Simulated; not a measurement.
# IrO, PBEsol +U with spin-orbit coupling: a self-consistent calculation at fixed positions

Program: an electronic-structure code (development build), plane waves with its own PAW datasets. The cell is a known structure type with other elements put in, then strained and with its atoms displaced. It was generated, and needn't be a real material.

## Input

Lengths are in Å, energies in eV and positions fractional. Keys for the starting density, mixing and convergence are left out.

```yaml
crystal:
  lattice:
    - [-0.060923, 2.179822, 2.211252]
    - [2.174312, -0.044948, 2.195277]
    - [2.273188, 2.262723, -0.143824]
  atoms:
    - { symbol: Ir, position: [0.999977, 0.990496, 0.973594], spin: 1, spin_axis: [0.70802, 0.70477, -0.0448] }
    - { symbol: O, position: [0.462271, 0.483031, 0.507382] }
kpoints:
  mp_grid: { grid: [7, 7, 7], shift: [0.5, 0.0, 0.5] }
magnetization:
  noncollinear: true
  spin_orbit: true
scf:
  occupations: { method: fermi_dirac }
hamiltonian:
  pseudopotentials: { kind: paw_fr }
  xc: pbesol
  hubbard:
    projectors: all-electron-ortho-atomic
    sites: [{ species: Ir, l: d, u_eff: 3.55 }]
basis:
  ecutwfc: 420
```

## Result

- Free energy: -12384.8913 eV per cell, -6192.4457 eV per atom (its zero depends on the PAW datasets)
- Energy extrapolated to zero smearing: -12384.8792 eV per cell
- Valence electrons: 23
- k-points at the start of the run: 343
- Spin: spinor wavefunctions
- Total spin moment of the cell: about (0.0, 0.0, -0.8) μB

Electrons near each atom are the smooth valence density's integral over a sphere (radii in Å: Ir 1.40, O 0.95). The spheres may overlap, only waves up to 11 Å⁻¹ are summed, and the values aren't ionic charges. The spin moments are the program's own, under a smooth weight round each atom that overlaps its neighbours', so an atom can show some of a neighbour's spin and they needn't add up to the total.

| Atom | Electrons | Spin moment (x, y, z), μB |
|---|---|---|
| Ir 1 | 15.78 | -0.03, 0.02, -0.62 |
| O 2 | 5.60 | -0.01, 0.00, -0.10 |

Eigenvalues of the Hubbard occupation matrices (spin and orbital together):

- Ir 1 5d: 0.21 0.21 0.63 0.67 0.98 0.98 0.99 0.99 0.99 0.99

Long-wave Fourier components of the smooth valence density, as its integral over the cell times exp(-iG·r), in electrons:

| h k l | d, Å | Re | Im |
|---|---|---|---|
| 0 0 1 | 2.731 | 4.85 | 1.69 |
| 1 0 0 | 2.601 | 4.73 | -0.93 |
| 0 1 0 | 2.578 | 4.57 | 0.09 |
| 1 1 1 | 2.510 | 4.33 | 0.71 |
| 1 1 0 | 2.268 | 10.2 | 1.56 |
| 0 1 1 | 2.250 | 10.2 | 1.77 |
| 1 0 1 | 2.241 | 10.1 | 1.78 |
| 1 0 -1 | 1.656 | 5.95 | -0.04 |
| 0 1 -1 | 1.641 | 5.91 | -0.08 |
| 1 1 2 | 1.599 | 5.27 | 1.87 |
| 1 -1 0 | 1.577 | 5.39 | 0.05 |
| 2 1 1 | 1.552 | 4.82 | 1.70 |
| 1 2 1 | 1.544 | 4.83 | 1.65 |
| 1 1 -1 | 1.417 | 0.94 | -0.83 |

This state isn't known to be the ground state.
